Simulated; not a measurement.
# O5Cl2Ti2PrCo, PBE: a self-consistent calculation at fixed positions

Program: an electronic-structure code (development build), plane waves with its own PAW datasets. The cell is a stack of two films. It was generated, and needn't be a real material.

## Input

Lengths are in Å, energies in eV and positions fractional. Keys for the starting density, mixing and convergence are left out.

```yaml
crystal:
  lattice:
    - [3.55717, 0.005886, 0.007924]
    - [0.006236, 3.755219, 0.004756]
    - [0.027181, 0.0154, 12.182394]
  atoms:
    - { symbol: O, position: [0.394226, 0.981294, 0.267122] }
    - { symbol: O, position: [0.874253, 0.53487, 0.344684] }
    - { symbol: Cl, position: [0.876033, 0.47683, 0.090411] }
    - { symbol: Cl, position: [0.426498, 0.040618, 0.518906] }
    - { symbol: Ti, position: [0.427059, 0.488503, 0.234368], spin: 1.0 }
    - { symbol: Ti, position: [0.86718, 0.06852, 0.38724], spin: -1.0 }
    - { symbol: Pr, position: [0.731178, 0.531847, 0.876473], spin: 2.0 }
    - { symbol: O, position: [0.731744, 0.103977, 0.713993] }
    - { symbol: O, position: [0.302349, 0.567064, 0.729288] }
    - { symbol: O, position: [0.285556, 0.045637, 0.873072] }
    - { symbol: Co, position: [0.27455, 0.036674, 0.728131], spin: -3.0 }
kpoints:
  mp_grid: { grid: [5, 5, 2], shift: [0.5, 0.5, 0.5] }
magnetization:
  spin_polarized: true
scf:
  occupations: { method: fermi_dirac }
hamiltonian:
  pseudopotentials: { kind: paw }
  xc: pbe
basis:
  ecutwfc: 420
```

## Result

- Free energy: -22064.5033 eV per cell, -2005.8639 eV per atom (its zero depends on the PAW datasets)
- Energy extrapolated to zero smearing: -22064.3222 eV per cell
- Valence electrons: 98
- k-points at the start of the run: 25
- Spin: collinear
- Total spin moment of the cell: about 1.6 μB

Electrons near each atom are the smooth valence density's integral over a sphere (radii in Å: O 0.95, Cl 1.28, Ti 1.40, Pr 1.40, Co 1.39). The spheres may overlap, only waves up to 11 Å⁻¹ are summed, and the values aren't ionic charges. The spin moments are the program's own, from other spheres that don't overlap.

| Atom | Electrons | Spin moment, μB |
|---|---|---|
| O 1 | 5.75 | -0.04 |
| O 2 | 5.78 | 0.03 |
| Cl 3 | 6.35 | 0.01 |
| Cl 4 | 6.31 | 0.00 |
| Ti 5 | 11.44 | 0.69 |
| Ti 6 | 11.46 | -0.51 |
| Pr 7 | 10.50 | 1.89 |
| O 8 | 5.75 | -0.10 |
| O 9 | 5.70 | -0.06 |
| O 10 | 5.70 | -0.04 |
| Co 11 | 18.64 | -0.42 |

Long-wave Fourier components of the smooth valence density, as its integral over the cell times exp(-iG·r), in electrons:

| h k l | d, Å | Re | Im |
|---|---|---|---|
| 0 0 1 | 12.182 | -4.14 | 8.38 |
| 0 0 2 | 6.091 | -33.4 | 15.5 |
| 0 0 3 | 4.061 | 5.19 | -10.8 |
| 0 1 0 | 3.755 | 9.49 | -8.31 |
| 0 1 1 | 3.591 | -13.3 | 19.3 |
| 0 1 -1 | 3.586 | -18.0 | -12.7 |
| 1 0 0 | 3.557 | -9.19 | -6.86 |
| 1 0 1 | 3.419 | 12.7 | -2.23 |
| 1 0 -1 | 3.410 | -14.2 | 3.28 |
| 0 1 2 | 3.200 | -3.83 | 3.80 |
| 0 1 -2 | 3.193 | -3.59 | -0.79 |
| 1 0 2 | 3.078 | 1.00 | 23.5 |
| 1 0 -2 | 3.066 | 21.5 | 11.2 |
| 0 0 4 | 3.046 | 8.56 | 7.99 |

This state isn't known to be the ground state. An open f shell has many self-consistent states, and a run often ends in a higher one.
